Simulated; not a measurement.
# OCs, PBE: a self-consistent calculation at fixed positions

Program: an electronic-structure code (development build), plane waves with its own PAW datasets. The system is an isolated atom, molecule or cluster in a periodic box.

## Input

Lengths are in Å, energies in eV and positions fractional. Keys for the starting density, mixing and convergence are left out.

```yaml
crystal:
  lattice:
    - [7.53775, 0.0, 0.0]
    - [0.0, 7.763024, 0.0]
    - [0.0, 0.0, 12.026777]
  atoms:
    - { symbol: O, position: [0.164653, 0.050427, 0.906585] }
    - { symbol: Cs, position: [0.090675, 0.821871, 0.711433] }
kpoints:
  mp_grid: { grid: [1, 1, 1], shift: [0.0, 0.0, 0.0] }
magnetization:
  spin_polarized: false
scf:
  occupations: { method: fermi_dirac }
  lower_state_search: "off"
hamiltonian:
  pseudopotentials: { kind: paw }
  xc: pbe
basis:
  ecutwfc: 420
```

## Result

- Free energy: -6234.5664 eV per cell, -3117.2832 eV per atom (its zero depends on the PAW datasets)
- Energy extrapolated to zero smearing: -6234.4332 eV per cell
- Valence electrons: 15
- k-points at the start of the run: 1
- Spin: not polarised

Electrons near each atom are the smooth valence density's integral over a sphere (radii in Å: O 0.95, Cs 1.40). The spheres may overlap, only waves up to 11 Å⁻¹ are summed, and the values aren't ionic charges.

| Atom | Electrons |
|---|---|
| O 1 | 5.27 |
| Cs 2 | 6.66 |

Long-wave Fourier components of the smooth valence density, as its integral over the cell times exp(-iG·r), in electrons:

| h k l | d, Å | Re | Im |
|---|---|---|---|
| 0 0 1 | 12.027 | 3.56 | 11.1 |
| 0 1 0 | 7.763 | 9.04 | 4.42 |
| 1 0 0 | 7.538 | 9.13 | -9.17 |
| 0 1 1 | 6.522 | -0.59 | 2.97 |
| 0 1 -1 | 6.522 | 8.89 | -9.09 |
| 1 0 1 | 6.387 | 7.57 | 3.66 |
| 1 0 -1 | 6.387 | -5.16 | -10.6 |
| 0 0 2 | 6.013 | -3.35 | 2.50 |
| 1 1 0 | 5.408 | 6.43 | -2.51 |
| 1 -1 0 | 5.408 | 3.66 | -9.88 |
| 1 1 1 | 4.932 | 0.05 | 0.01 |
| 1 1 -1 | 4.932 | -0.32 | -10.7 |
| 1 -1 1 | 4.932 | 11.3 | 0.00 |
| 1 -1 -1 | 4.932 | -3.84 | -3.43 |

This state isn't known to be the ground state.
